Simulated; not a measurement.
# Cl8Au4, r2SCAN: a self-consistent calculation at fixed positions

Program: an electronic-structure code (development build), plane waves with its own PAW datasets. The cell is a slab in vacuum. It was generated, and needn't be a real material.

## Input

Lengths are in Å, energies in eV and positions fractional. Keys for the starting density, mixing and convergence are left out.

```yaml
crystal:
  lattice:
    - [6.874271, 0.0, 0.0]
    - [-0.474048, -6.943294, 0.0]
    - [0.0, 0.0, 22.84445518]
  atoms:
    - { symbol: Cl, position: [0.198225, 0.226008, 0.37208154] }
    - { symbol: Cl, position: [0.717794, 0.784243, 0.48201993] }
    - { symbol: Au, position: [0.120129, 0.22229, 0.61289593] }
    - { symbol: Au, position: [0.408552, 0.796617, 0.54636441] }
    - { symbol: Cl, position: [0.929676, 0.320581, 0.51348368] }
    - { symbol: Cl, position: [0.588482, 0.762224, 0.62791846] }
    - { symbol: Cl, position: [0.617411, 0.16847, 0.39703644] }
    - { symbol: Cl, position: [0.223697, 0.811358, 0.46933879] }
    - { symbol: Cl, position: [0.359729, 0.273179, 0.55590795] }
    - { symbol: Cl, position: [0.133121, 0.685982, 0.60057156] }
    - { symbol: Au, position: [0.188727, 0.5144, 0.42559875] }
    - { symbol: Au, position: [0.638356, 0.54121, 0.42927025] }
kpoints:
  mp_grid: { grid: [3, 3, 1], shift: [0.5, 0.5, 0.0] }
magnetization:
  spin_polarized: false
scf:
  occupations: { method: fermi_dirac }
  lower_state_search: "off"
hamiltonian:
  pseudopotentials: { kind: paw }
  xc: r2scan
efield:
  axis: 3
  dipole_correction: true
basis:
  ecutwfc: 500
```

## Result

- Free energy: -61320.9519 eV per cell, -5110.0793 eV per atom (its zero depends on the PAW datasets)
- Energy extrapolated to zero smearing: -61320.7980 eV per cell
- Valence electrons: 132
- k-points at the start of the run: 5
- Spin: not polarised

Electrons near each atom are the smooth valence density's integral over a sphere (radii in Å: Cl 1.28, Au 1.40). The spheres may overlap, only waves up to 11 Å⁻¹ are summed, and the values aren't ionic charges.

| Atom | Electrons |
|---|---|
| Cl 1 | 6.10 |
| Cl 2 | 6.34 |
| Au 3 | 17.77 |
| Au 4 | 17.97 |
| Cl 5 | 6.03 |
| Cl 6 | 6.23 |
| Cl 7 | 6.00 |
| Cl 8 | 6.41 |
| Cl 9 | 6.33 |
| Cl 10 | 6.14 |
| Au 11 | 17.76 |
| Au 12 | 17.81 |

Long-wave Fourier components of the smooth valence density, as its integral over the cell times exp(-iG·r), in electrons:

| h k l | d, Å | Re | Im |
|---|---|---|---|
| 0 0 1 | 22.845 | -114 | 1.83 |
| 0 0 2 | 11.422 | 68.1 | -0.62 |
| 0 0 3 | 7.615 | -15.7 | -4.22 |
| 0 1 0 | 6.943 | -23.6 | 5.76 |
| 1 0 0 | 6.858 | -8.89 | -28.8 |
| 0 1 1 | 6.643 | 19.1 | 4.62 |
| 0 1 -1 | 6.643 | 23.9 | -21.9 |
| 1 0 1 | 6.569 | 17.6 | 28.5 |
| 1 0 -1 | 6.569 | 1.09 | 19.0 |
| 0 1 2 | 5.933 | -13.1 | -8.26 |
| 0 1 -2 | 5.933 | -17.4 | 38.7 |
| 1 0 2 | 5.880 | -24.7 | -18.0 |
| 1 0 -2 | 5.880 | 4.17 | -4.23 |
| 0 0 4 | 5.711 | -22.8 | 10.2 |

This state isn't known to be the ground state.
